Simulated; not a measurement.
# Sb2Te2I2, PBEsol: a self-consistent calculation at fixed positions

Program: an electronic-structure code (development build), plane waves with its own PAW datasets. The cell matches entry 1008205 of the Crystallography Open Database, at 0.972 times its volume per atom.

## Input

Lengths are in Å, energies in eV and positions fractional. Keys for the starting density, mixing and convergence are left out.

```yaml
crystal:
  lattice:
    - [7.49960486, 0.0, 0.0]
    - [1.57251952, 6.91590377, 0.0]
    - [-1.16720402, -1.00627459, 3.89488065]
  atoms:
    - { symbol: Sb, position: [0.75337, 0.51507, 0.1342] }
    - { symbol: Sb, position: [0.24663, 0.48493, 0.8658] }
    - { symbol: Te, position: [0.09445, 0.25352, 0.174] }
    - { symbol: Te, position: [0.90555, 0.74648, 0.826] }
    - { symbol: I, position: [0.63647, 0.20036, 0.4184] }
    - { symbol: I, position: [0.36353, 0.79964, 0.5816] }
kpoints:
  mp_grid: { grid: [3, 3, 5], shift: [0.5, 0.0, 0.5] }
magnetization:
  spin_polarized: false
scf:
  occupations: { method: fermi_dirac }
  lower_state_search: "off"
hamiltonian:
  pseudopotentials: { kind: paw }
  xc: pbesol
basis:
  ecutwfc: 420
```

## Result

- Free energy: -41485.0834 eV per cell, -6914.1806 eV per atom (its zero depends on the PAW datasets)
- Energy extrapolated to zero smearing: -41485.0828 eV per cell
- Valence electrons: 96
- k-points at the start of the run: 23
- Spin: not polarised

Electrons near each atom are the smooth valence density's integral over a sphere (radii in Å: Sb 1.40, Te 1.40, I 1.40). The spheres may overlap, only waves up to 11 Å⁻¹ are summed, and the values aren't ionic charges.

| Atom | Electrons |
|---|---|
| Sb 1 | 12.95 |
| Sb 2 | 12.95 |
| Te 3 | 14.09 |
| Te 4 | 14.09 |
| I 5 | 15.05 |
| I 6 | 15.05 |

Long-wave Fourier components of the smooth valence density, as the integral over the cell of the density times exp(-iG·r), in electrons:

| h k l | d, Å | Re | Im |
|---|---|---|---|
| 1 0 0 | 7.119 | 4.21 | 0.00 |
| 0 1 0 | 6.696 | -17.4 | 0.00 |
| 1 1 0 | 5.295 | -3.28 | 0.00 |
| 1 -1 0 | 4.545 | -9.41 | 0.00 |
| 1 1 -1 | 3.895 | 3.13 | 0.00 |
| 0 0 1 | 3.895 | 3.13 | 0.00 |
| 0 1 -1 | 3.806 | 9.17 | 0.00 |
| 1 0 -1 | 3.803 | 9.16 | 0.00 |
| 2 0 0 | 3.560 | -15.2 | 0.00 |
| 2 1 0 | 3.362 | -22.1 | 0.00 |
| 0 2 0 | 3.348 | -19.5 | 0.00 |
| 1 2 0 | 3.224 | 8.92 | 0.00 |
| 1 0 1 | 3.129 | 31.3 | 0.00 |
| 2 1 -1 | 3.127 | 31.3 | 0.00 |

This state isn't known to be the ground state.
